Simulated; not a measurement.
# SbSe, a composed functional: a self-consistent calculation at fixed positions

Program: an electronic-structure code (development build), plane waves with its own PAW datasets. The cell is a known structure type with other elements put in, at an estimated volume. It was generated, and needn't be a real material.

## Input

Lengths are in Å, energies in eV and positions fractional. Keys for the starting density, mixing and convergence are left out.

```yaml
crystal:
  lattice:
    - [0.0, 4.146001, 0.0]
    - [4.146001, 0.0, 0.0]
    - [2.073001, 2.073001, -3.361548]
  atoms:
    - { symbol: Sb, position: [0.0, 0.0, 0.0] }
    - { symbol: Se, position: [0.5, 0.5, 0.0] }
kpoints:
  mp_grid: { grid: [3, 3, 3], shift: [0, 0, 0] }
magnetization:
  spin_polarized: false
scf:
  occupations: { method: gaussian, width: 0.1504 }
hamiltonian:
  pseudopotentials: { kind: paw }
  xc: { exchange: pbesol, correlation: pbesol, exx: { coeff: 0.055 } }
basis:
  ecutwfc: 420
```

## Result

The hybrid ran on the mesh above. Its free energy and density were then corrected to a 5×5×5 mesh, by adding the change that a PBEsol run showed between the two meshes.

- Free energy: -11840.6286 eV per cell, -5920.3143 eV per atom (its zero depends on the PAW datasets)
- Valence electrons: 31
- k-points at the start of the run: 6
- Spin: not polarised

Electrons near each atom are the smooth valence density's integral over a sphere (radii in Å: Sb 1.40, Se 1.40). The spheres may overlap, only waves up to 11 Å⁻¹ are summed, and the values aren't ionic charges.

| Atom | Electrons |
|---|---|
| Sb 1 | 12.83 |
| Se 2 | 14.82 |

Long-wave Fourier components of the smooth valence density, as its integral over the cell times exp(-iG·r), in electrons:

| h k l | d, Å | Re | Im |
|---|---|---|---|
| 0 1 0 | 3.529 | -1.99 | 0.00 |
| 0 1 1 | 3.529 | -1.99 | 0.00 |
| 1 0 0 | 3.529 | -1.99 | 0.00 |
| 1 0 1 | 3.529 | -1.99 | 0.00 |
| 0 0 1 | 3.361 | 21.1 | 0.00 |
| 1 1 1 | 2.932 | 19.4 | 0.00 |
| 1 -1 0 | 2.932 | 19.4 | 0.00 |
| 1 -1 1 | 2.209 | 15.1 | 0.00 |
| 1 -1 -1 | 2.209 | 15.1 | 0.00 |
| 1 1 0 | 2.209 | 15.1 | 0.00 |
| 1 1 2 | 2.209 | 15.1 | 0.00 |
| 0 2 1 | 2.073 | 14.2 | 0.00 |
| 2 0 1 | 2.073 | 14.2 | 0.00 |
| 0 1 2 | 1.972 | -1.88 | 0.00 |

This state isn't known to be the ground state.
